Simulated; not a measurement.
# B2I6, PBE: a self-consistent calculation at fixed positions

Program: an electronic-structure code (development build), plane waves with its own PAW datasets. The cell matches entry 1511188 of the Crystallography Open Database, at 1.005 times its volume per atom.

## Input

Lengths are in Å, energies in eV and positions fractional. Keys for the starting density, mixing and convergence are left out.

```yaml
crystal:
  lattice:
    - [7.003545, 0.0, 0.0]
    - [-3.501772, 6.065251, 0.0]
    - [0.0, 0.0, 7.37752]
  atoms:
    - { symbol: B, position: [0.3333, 0.6667, 0.25] }
    - { symbol: B, position: [0.6666, 0.3333, 0.75] }
    - { symbol: I, position: [0.0393, 0.357, 0.25] }
    - { symbol: I, position: [0.6823, 0.0393, 0.75] }
    - { symbol: I, position: [0.643, 0.6823, 0.25] }
    - { symbol: I, position: [0.9607, 0.643, 0.75] }
    - { symbol: I, position: [0.3177, 0.9607, 0.25] }
    - { symbol: I, position: [0.357, 0.3177, 0.75] }
kpoints:
  mp_grid: { grid: [3, 3, 3], shift: [0.0, 0.0, 0.5] }
magnetization:
  spin_polarized: false
scf:
  occupations: { method: cold, width: 0.0703 }
  lower_state_search: "off"
hamiltonian:
  pseudopotentials: { kind: paw }
  xc: pbe
basis:
  ecutwfc: 420
```

## Result

- Free energy: -45389.5957 eV per cell, -5673.6995 eV per atom (its zero depends on the PAW datasets)
- Energy extrapolated to zero smearing: -45389.5957 eV per cell
- Valence electrons: 108
- k-points at the start of the run: 10
- Spin: not polarised

Electrons near each atom are the smooth valence density's integral over a sphere (radii in Å: B 1.15, I 1.40). The spheres may overlap, only waves up to 11 Å⁻¹ are summed, and the values aren't ionic charges.

| Atom | Electrons |
|---|---|
| B 1 | 2.85 |
| B 2 | 2.85 |
| I 3 | 15.15 |
| I 4 | 15.15 |
| I 5 | 15.15 |
| I 6 | 15.15 |
| I 7 | 15.15 |
| I 8 | 15.15 |

Long-wave Fourier components of the smooth valence density, as its integral over the cell times exp(-iG·r), in electrons:

| h k l | d, Å | Re | Im |
|---|---|---|---|
| 0 1 0 | 6.065 | -4.32 | 0.00 |
| 1 0 0 | 6.065 | -4.32 | 0.00 |
| 1 -1 0 | 6.065 | -4.32 | 0.00 |
| 0 1 1 | 4.685 | 13.5 | 0.00 |
| 0 1 -1 | 4.685 | -13.5 | 0.00 |
| 1 0 1 | 4.685 | -13.5 | 0.00 |
| 1 0 -1 | 4.685 | 13.5 | 0.00 |
| 1 -1 1 | 4.685 | 13.5 | 0.00 |
| 1 -1 -1 | 4.685 | -13.5 | 0.00 |
| 0 0 2 | 3.689 | -73.9 | 0.00 |
| 1 1 0 | 3.502 | -29.4 | 0.00 |
| 1 -2 0 | 3.502 | -29.4 | 0.00 |
| 2 -1 0 | 3.502 | -29.4 | 0.00 |
| 1 1 1 | 3.163 | -52.3 | 0.00 |

This state isn't known to be the ground state.
